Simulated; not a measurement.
# Li2NSiS4, ωPBEh: a self-consistent calculation at fixed positions

Program: an electronic-structure code (development build), plane waves with its own PAW datasets. The cell is a known structure type with other elements put in, then strained and with its atoms displaced. It was generated, and needn't be a real material.

## Input

Lengths are in Å, energies in eV and positions fractional. Keys for the starting density, mixing and convergence are left out.

```yaml
crystal:
  lattice:
    - [-2.957599, 3.034305, 3.725637]
    - [2.987548, -2.942378, 3.673849]
    - [3.009964, 2.994742, -3.648824]
  atoms:
    - { symbol: Li, position: [0.786151, 0.267641, 0.498149] }
    - { symbol: Li, position: [0.254351, 0.775367, 0.521686] }
    - { symbol: "N", position: [0.477965, 0.480632, 0.965525] }
    - { symbol: Si, position: [0.999102, 0.981973, 0.97852] }
    - { symbol: S, position: [0.331668, 0.352537, 0.385178] }
    - { symbol: S, position: [0.635542, 0.999241, 0.987094] }
    - { symbol: S, position: [0.972113, 0.968858, 0.636414] }
    - { symbol: S, position: [0.037529, 0.657164, 0.994382] }
kpoints:
  mp_grid: { grid: [2, 2, 3], shift: [0, 0, 0] }
magnetization:
  spin_polarized: false
scf:
  occupations: { method: fermi_dirac }
hamiltonian:
  pseudopotentials: { kind: paw }
  xc: wpbeh
basis:
  ecutwfc: 420
```

## Result

The hybrid ran on the mesh above. Its free energy and density were then corrected to a 4×4×4 mesh, by adding the change that a PBE run showed between the two meshes.

- Free energy: -5039.3806 eV per cell, -629.9226 eV per atom (its zero depends on the PAW datasets)
- Valence electrons: 39
- k-points at the start of the run: 8
- Spin: not polarised

Electrons near each atom are the smooth valence density's integral over a sphere (radii in Å: Li 1.40, N 1.02, Si 1.40, S 1.32). The spheres may overlap, only waves up to 11 Å⁻¹ are summed, and the values aren't ionic charges.

| Atom | Electrons |
|---|---|
| Li 1 | 3.12 |
| Li 2 | 3.35 |
| N 3 | 4.03 |
| Si 4 | 5.25 |
| S 5 | 5.33 |
| S 6 | 5.38 |
| S 7 | 5.70 |
| S 8 | 5.56 |

Long-wave Fourier components of the smooth valence density, as its integral over the cell times exp(-iG·r), in electrons:

| h k l | d, Å | Re | Im |
|---|---|---|---|
| 1 0 0 | 4.731 | 2.17 | -1.37 |
| 0 1 0 | 4.676 | 1.83 | 0.81 |
| 1 0 -1 | 4.641 | 0.73 | 0.06 |
| 0 1 -1 | 4.616 | 2.41 | 0.76 |
| 0 0 1 | 4.288 | 3.89 | 2.33 |
| 1 -1 0 | 4.215 | 3.98 | 0.50 |
| 1 1 -1 | 3.699 | -4.10 | 0.42 |
| 1 -1 1 | 3.014 | 0.75 | 0.59 |
| 1 -1 -1 | 2.998 | 0.31 | -0.86 |
| 1 1 0 | 2.834 | 6.35 | 7.03 |
| 2 0 -1 | 2.797 | 7.62 | -8.43 |
| 1 1 -2 | 2.769 | 6.27 | 6.18 |
| 0 2 -1 | 2.764 | 6.95 | -6.99 |
| 1 0 1 | 2.568 | -3.33 | 3.33 |

This state isn't known to be the ground state.
